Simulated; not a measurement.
# Ni3Al3Tb3, r2SCAN: a self-consistent calculation at fixed positions

Program: an electronic-structure code (development build), plane waves with its own PAW datasets. The cell matches entry 1522419 of the Crystallography Open Database, at 0.966 times its volume per atom.

## Input

Lengths are in Å, energies in eV and positions fractional. Keys for the starting density, mixing and convergence are left out.

```yaml
crystal:
  lattice:
    - [6.82026661, 0.0, 0.0]
    - [-3.4101333, 5.90652842, 0.0]
    - [0.0, 0.0, 3.92940832]
  atoms:
    - { symbol: Ni, position: [0.0, 0.0, 0.5] }
    - { symbol: Al, position: [0.2458, 0.0, 0.0] }
    - { symbol: Al, position: [0.7542, 0.7542, 0.0] }
    - { symbol: Al, position: [0.0, 0.2458, 0.0] }
    - { symbol: Ni, position: [0.3333, 0.6667, 0.0] }
    - { symbol: Ni, position: [0.6667, 0.3333, 0.0] }
    - { symbol: Tb, position: [0.5489, 0.0, 0.5] }
    - { symbol: Tb, position: [0.4511, 0.4511, 0.5] }
    - { symbol: Tb, position: [0.0, 0.5489, 0.5] }
kpoints:
  mp_grid: { grid: [3, 3, 5], shift: [0.0, 0.0, 0.5] }
magnetization:
  spin_polarized: false
scf:
  occupations: { method: fermi_dirac, width: 0.036 }
  lower_state_search: standard
hamiltonian:
  pseudopotentials: { kind: paw }
  xc: r2scan
basis:
  ecutwfc: 500
```

## Result

- Free energy: -49015.0881 eV per cell, -5446.1209 eV per atom (its zero depends on the PAW datasets)
- Energy extrapolated to zero smearing: -49015.0679 eV per cell
- Valence electrons: 120
- k-points at the start of the run: 23 (the crystal's symmetry wasn't imposed)
- Spin: not polarised

Electrons near each atom are the smooth valence density's integral over a sphere (radii in Å: Ni 1.38, Al 1.40, Tb 1.40). The spheres may overlap, only waves up to 11 Å⁻¹ are summed, and the values aren't ionic charges.

| Atom | Electrons |
|---|---|
| Ni 1 | 17.71 |
| Al 2 | 2.26 |
| Al 3 | 2.26 |
| Al 4 | 2.26 |
| Ni 5 | 17.82 |
| Ni 6 | 17.82 |
| Tb 7 | 16.96 |
| Tb 8 | 16.96 |
| Tb 9 | 16.96 |

Long-wave Fourier components of the smooth valence density, as its integral over the cell times exp(-iG·r), in electrons:

| h k l | d, Å | Re | Im |
|---|---|---|---|
| 0 1 0 | 5.907 | -12.6 | 0.00 |
| 1 0 0 | 5.907 | -12.6 | 0.00 |
| 1 -1 0 | 5.907 | -12.6 | 0.00 |
| 0 0 1 | 3.929 | -22.6 | 0.00 |
| 1 1 0 | 3.410 | 28.7 | 13.4 |
| 1 -2 0 | 3.410 | 28.7 | 13.3 |
| 2 -1 0 | 3.410 | 28.7 | -13.4 |
| 0 1 1 | 3.272 | -16.6 | 0.00 |
| 0 1 -1 | 3.272 | -16.6 | 0.00 |
| 1 0 1 | 3.272 | -16.6 | 0.00 |
| 1 0 -1 | 3.272 | -16.6 | 0.00 |
| 1 -1 1 | 3.272 | -16.6 | 0.00 |
| 1 -1 -1 | 3.272 | -16.6 | 0.00 |
| 0 2 0 | 2.953 | 29.7 | 0.00 |

This state isn't known to be the ground state.
